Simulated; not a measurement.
# Ti4Ge6Cd4, a composed functional: a self-consistent calculation at fixed positions

Program: an electronic-structure code (development build), plane waves with its own PAW datasets. The cell is a known structure type with other elements put in, at an estimated volume. It was generated, and needn't be a real material.

## Input

Lengths are in Å, energies in eV and positions fractional. Keys for the starting density, mixing and convergence are left out.

```yaml
crystal:
  lattice:
    - [4.372719, 0.0, 0.0]
    - [2.18636, -9.248521, 0.0]
    - [0.0, 0.0, -6.841425]
  atoms:
    - { symbol: Ti, position: [0.44795, 0.1041, 0.75] }
    - { symbol: Ti, position: [0.55205, 0.8959, 0.25] }
    - { symbol: Ti, position: [0.65767, 0.68466, 0.75] }
    - { symbol: Ti, position: [0.34233, 0.31534, 0.25] }
    - { symbol: Ge, position: [0.06202, 0.87596, 0.93314] }
    - { symbol: Ge, position: [0.93798, 0.12404, 0.43314] }
    - { symbol: Ge, position: [0.93798, 0.12404, 0.06686] }
    - { symbol: Ge, position: [0.06202, 0.87596, 0.56686] }
    - { symbol: Ge, position: [0.2798, 0.4404, 0.75] }
    - { symbol: Ge, position: [0.7202, 0.5596, 0.25] }
    - { symbol: Cd, position: [0.1912, 0.6176, 0.4359] }
    - { symbol: Cd, position: [0.8088, 0.3824, 0.9359] }
    - { symbol: Cd, position: [0.8088, 0.3824, 0.5641] }
    - { symbol: Cd, position: [0.1912, 0.6176, 0.0641] }
kpoints:
  mp_grid: { grid: [4, 2, 3], shift: [0.5, 0.5, 0.0] }
magnetization:
  spin_polarized: false
scf:
  occupations: { method: cold, width: 0.0962 }
  lower_state_search: "off"
hamiltonian:
  pseudopotentials: { kind: paw }
  xc:
    exchange: { pbe: { weight: 1.0, kappa: 0.942, mu: 0.1665 } }
    correlation: lda
basis:
  ecutwfc: 420
```

## Result

- Free energy: -68927.8035 eV per cell, -4923.4145 eV per atom (its zero depends on the PAW datasets)
- Energy extrapolated to zero smearing: -68927.7995 eV per cell
- Valence electrons: 212
- k-points at the start of the run: 8
- Spin: not polarised

Electrons near each atom are the smooth valence density's integral over a sphere (radii in Å: Ti 1.40, Ge 1.40, Cd 1.40). The spheres may overlap, only waves up to 11 Å⁻¹ are summed, and the values aren't ionic charges.

| Atom | Electrons |
|---|---|
| Ti 1 | 10.48 |
| Ti 2 | 10.48 |
| Ti 3 | 10.60 |
| Ti 4 | 10.60 |
| Ge 5 | 13.06 |
| Ge 6 | 13.06 |
| Ge 7 | 13.06 |
| Ge 8 | 13.06 |
| Ge 9 | 13.21 |
| Ge 10 | 13.21 |
| Cd 11 | 19.13 |
| Cd 12 | 19.13 |
| Cd 13 | 19.13 |
| Cd 14 | 19.13 |

Long-wave Fourier components of the smooth valence density, as its integral over the cell times exp(-iG·r), in electrons:

| h k l | d, Å | Re | Im |
|---|---|---|---|
| 0 1 0 | 9.248 | -34.3 | 0.00 |
| 0 1 1 | 5.500 | 7.13 | 0.00 |
| 0 1 -1 | 5.500 | -7.13 | 0.00 |
| 0 2 0 | 4.624 | 15.9 | 0.00 |
| 1 0 0 | 4.255 | 34.1 | 0.00 |
| 1 1 0 | 4.255 | 34.1 | 0.00 |
| 0 2 1 | 3.831 | -27.8 | 0.00 |
| 0 2 -1 | 3.831 | 27.8 | 0.00 |
| 1 0 1 | 3.613 | -2.91 | 0.00 |
| 1 0 -1 | 3.613 | 2.91 | 0.00 |
| 1 1 1 | 3.613 | 2.92 | 0.00 |
| 1 1 -1 | 3.613 | -2.92 | 0.00 |
| 1 2 0 | 3.567 | -18.4 | 0.00 |
| 1 -1 0 | 3.567 | -18.3 | 0.00 |

This state isn't known to be the ground state.
